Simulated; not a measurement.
# FeO2N2Se2, PBEsol with spin-orbit coupling: a self-consistent calculation at fixed positions

Program: an electronic-structure code (development build), plane waves with its own PAW datasets. The cell is a known structure type with other elements put in, at an estimated volume. It was generated, and needn't be a real material.

## Input

Lengths are in Å, energies in eV and positions fractional. Keys for the starting density, mixing and convergence are left out.

```yaml
crystal:
  lattice:
    - [0.0, 3.90763, 0.0]
    - [5.550254, -1.953815, 0.0]
    - [1.671185, 0.0, -6.22043]
  atoms:
    - { symbol: Fe, position: [0.0, 0.0, 0.0] }
    - { symbol: O, position: [0.75861, 0.51722, 0.778] }
    - { symbol: O, position: [0.24139, 0.48278, 0.222] }
    - { symbol: "N", position: [0.85963, 0.71926, 0.82342] }
    - { symbol: "N", position: [0.14037, 0.28074, 0.17658] }
    - { symbol: Se, position: [0.6103, 0.2206, 0.7332] }
    - { symbol: Se, position: [0.3897, 0.7794, 0.2668] }
kpoints:
  mp_grid: { grid: [5, 4, 3], shift: [0.0, 0.0, 0.0] }
magnetization:
  noncollinear: true
  spin_orbit: true
scf:
  occupations: { method: fermi_dirac, width: 0.0164 }
hamiltonian:
  pseudopotentials: { kind: paw_fr }
  xc: pbesol
basis:
  ecutwfc: 420
```

## Result

- Free energy: -17163.9037 eV per cell, -2451.9862 eV per atom (its zero depends on the PAW datasets)
- Energy extrapolated to zero smearing: -17163.8974 eV per cell
- Valence electrons: 70
- k-points at the start of the run: 31
- Spin: spinor wavefunctions, with every site's spin moment under 0.01 μB

Electrons near each atom are the smooth valence density's integral over a sphere (radii in Å: Fe 1.40, O 0.95, N 1.02, Se 1.40). The spheres may overlap, only waves up to 11 Å⁻¹ are summed, and the values aren't ionic charges.

| Atom | Electrons |
|---|---|
| Fe 1 | 15.36 |
| O 2 | 6.08 |
| O 3 | 6.08 |
| N 4 | 5.26 |
| N 5 | 5.26 |
| Se 6 | 15.26 |
| Se 7 | 15.26 |

Long-wave Fourier components of the smooth valence density, as its integral over the cell times exp(-iG·r), in electrons:

| h k l | d, Å | Re | Im |
|---|---|---|---|
| 0 0 1 | 6.220 | 17.5 | 0.00 |
| 0 1 0 | 5.360 | 7.10 | 0.00 |
| 0 1 1 | 4.710 | 28.4 | 0.00 |
| 1 0 0 | 3.671 | -0.61 | 0.00 |
| 1 -1 0 | 3.671 | -0.61 | 0.00 |
| 0 1 -1 | 3.622 | -6.05 | 0.00 |
| 1 0 1 | 3.292 | -12.2 | 0.00 |
| 1 -1 -1 | 3.292 | -12.2 | 0.00 |
| 0 0 2 | 3.110 | -21.9 | 0.00 |
| 0 1 2 | 3.056 | 6.41 | 0.00 |
| 1 0 -1 | 3.046 | 41.7 | 0.00 |
| 1 -1 1 | 3.046 | 41.7 | 0.00 |
| 0 2 1 | 2.732 | 22.5 | 0.00 |
| 0 2 0 | 2.680 | -6.13 | 0.00 |

A later search on this cell and these settings reached a lower state, so the state above isn't the ground state.
